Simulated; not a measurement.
# Pb2Se2, Hartree-Fock: a self-consistent calculation at fixed positions

Program: an electronic-structure code (development build), plane waves with its own PAW datasets. The cell is strained, with displaced atoms. It was generated, and needn't be a real material.

## Input

Lengths are in Å, energies in eV and positions fractional. Keys for the starting density, mixing and convergence are left out.

```yaml
crystal:
  lattice:
    - [-2.99756, 6.118816, 3.135967]
    - [3.150382, 0.085181, 3.118427]
    - [3.114882, 3.057728, 0.120681]
  atoms:
    - { symbol: Pb, position: [0.007045, 0.008676, 0.970606] }
    - { symbol: Pb, position: [0.511636, 0.512786, 0.983552] }
    - { symbol: Se, position: [0.280801, 0.765786, 0.482046] }
    - { symbol: Se, position: [0.748383, 0.20662, 0.506079] }
kpoints:
  mp_grid: { grid: [2, 3, 3], shift: [0, 0, 0] }
magnetization:
  spin_polarized: false
scf:
  occupations: { method: fermi_dirac, width: 0.0268 }
hamiltonian:
  pseudopotentials: { kind: paw }
  xc: hf
basis:
  ecutwfc: 420
```

## Result

The hybrid ran on the mesh above. Its free energy and density were then corrected to a 3×5×5 mesh, by adding the change that a PBE run showed between the two meshes.

- Free energy: -34404.4548 eV per cell, -8601.1137 eV per atom (its zero depends on the PAW datasets)
- Valence electrons: 60
- k-points at the start of the run: 10
- Spin: not polarised

Electrons near each atom are the smooth valence density's integral over a sphere (radii in Å: Pb 1.40, Se 1.40). The spheres may overlap, only waves up to 11 Å⁻¹ are summed, and the values aren't ionic charges.

| Atom | Electrons |
|---|---|
| Pb 1 | 11.73 |
| Pb 2 | 11.81 |
| Se 3 | 15.10 |
| Se 4 | 15.12 |

Long-wave Fourier components of the smooth valence density, as its integral over the cell times exp(-iG·r), in electrons:

| h k l | d, Å | Re | Im |
|---|---|---|---|
| 1 0 0 | 7.059 | -3.03 | 0.61 |
| 0 1 1 | 3.785 | -2.84 | 0.60 |
| 0 1 0 | 3.679 | 4.55 | 0.61 |
| 1 1 1 | 3.647 | -6.45 | -0.47 |
| 1 0 1 | 3.628 | 0.55 | 0.92 |
| 2 0 0 | 3.529 | -6.18 | 2.28 |
| 1 -1 0 | 3.513 | -6.47 | 4.37 |
| 0 0 1 | 3.460 | -7.01 | 1.53 |
| 1 -1 -1 | 3.093 | 37.1 | -6.88 |
| 1 1 0 | 3.059 | 36.3 | -1.97 |
| 2 0 1 | 3.035 | 36.7 | -2.84 |
| 2 1 1 | 2.878 | 6.56 | 0.78 |
| 2 -1 0 | 2.792 | 0.34 | 0.13 |
| 1 0 -1 | 2.761 | 3.50 | -0.82 |

This state isn't known to be the ground state.
